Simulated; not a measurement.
# Ge2Zr6C2, r2SCAN: a self-consistent calculation at fixed positions

Program: an electronic-structure code (development build), plane waves with its own PAW datasets. The cell is a known structure type with other elements put in, at an estimated volume. It was generated, and needn't be a real material.

## Input

Lengths are in Å, energies in eV and positions fractional. Keys for the starting density, mixing and convergence are left out.

```yaml
crystal:
  lattice:
    - [0.0, 5.661144, 0.0]
    - [5.661144, 0.0, 0.0]
    - [2.830572, 2.830572, -4.244806]
  atoms:
    - { symbol: Ge, position: [0.75, 0.25, 0.5] }
    - { symbol: Ge, position: [0.25, 0.75, 0.5] }
    - { symbol: Zr, position: [0.7, 0.2, 0.0] }
    - { symbol: Zr, position: [0.2, 0.3, 0.0] }
    - { symbol: Zr, position: [0.3, 0.8, 0.0] }
    - { symbol: Zr, position: [0.8, 0.7, 0.0] }
    - { symbol: C, position: [0.0, 0.0, 0.0] }
    - { symbol: C, position: [0.5, 0.5, 0.0] }
    - { symbol: Zr, position: [0.25, 0.25, 0.5] }
    - { symbol: Zr, position: [0.75, 0.75, 0.5] }
kpoints:
  mp_grid: { grid: [4, 4, 4], shift: [0.0, 0.0, 0.5] }
magnetization:
  spin_polarized: false
scf:
  occupations: { method: fermi_dirac }
  lower_state_search: "off"
hamiltonian:
  pseudopotentials: { kind: paw }
  xc: r2scan
basis:
  ecutwfc: 500
```

## Result

- Free energy: -34278.2527 eV per cell, -3427.8253 eV per atom (its zero depends on the PAW datasets)
- Energy extrapolated to zero smearing: -34278.1957 eV per cell
- Valence electrons: 108
- k-points at the start of the run: 11
- Spin: not polarised

Electrons near each atom are the smooth valence density's integral over a sphere (radii in Å: Ge 1.40, Zr 1.40, C 1.06). The spheres may overlap, only waves up to 11 Å⁻¹ are summed, and the values aren't ionic charges.

| Atom | Electrons |
|---|---|
| Ge 1 | 13.58 |
| Ge 2 | 13.58 |
| Zr 3 | 10.98 |
| Zr 4 | 10.98 |
| Zr 5 | 10.98 |
| Zr 6 | 10.98 |
| C 7 | 4.61 |
| C 8 | 4.61 |
| Zr 9 | 10.64 |
| Zr 10 | 10.64 |

Long-wave Fourier components of the smooth valence density, as its integral over the cell times exp(-iG·r), in electrons:

| h k l | d, Å | Re | Im |
|---|---|---|---|
| 0 0 1 | 4.245 | 0.24 | 0.00 |
| 1 1 1 | 4.003 | -3.46 | 0.00 |
| 1 -1 0 | 4.003 | -3.46 | 0.00 |
| 1 1 0 | 2.912 | 10.3 | 0.00 |
| 1 1 2 | 2.912 | 10.3 | 0.00 |
| 1 -1 1 | 2.912 | 10.3 | 0.00 |
| 1 -1 -1 | 2.912 | 10.3 | 0.00 |
| 0 2 1 | 2.831 | 16.7 | 0.00 |
| 2 0 1 | 2.831 | 16.7 | 0.00 |
| 1 2 1 | 2.426 | 10.1 | 0.00 |
| 1 2 2 | 2.426 | 10.1 | 0.00 |
| 1 -2 0 | 2.426 | -10.1 | 0.00 |
| 1 -2 -1 | 2.426 | -10.1 | 0.00 |
| 2 1 1 | 2.426 | -10.1 | 0.00 |

This state isn't known to be the ground state.
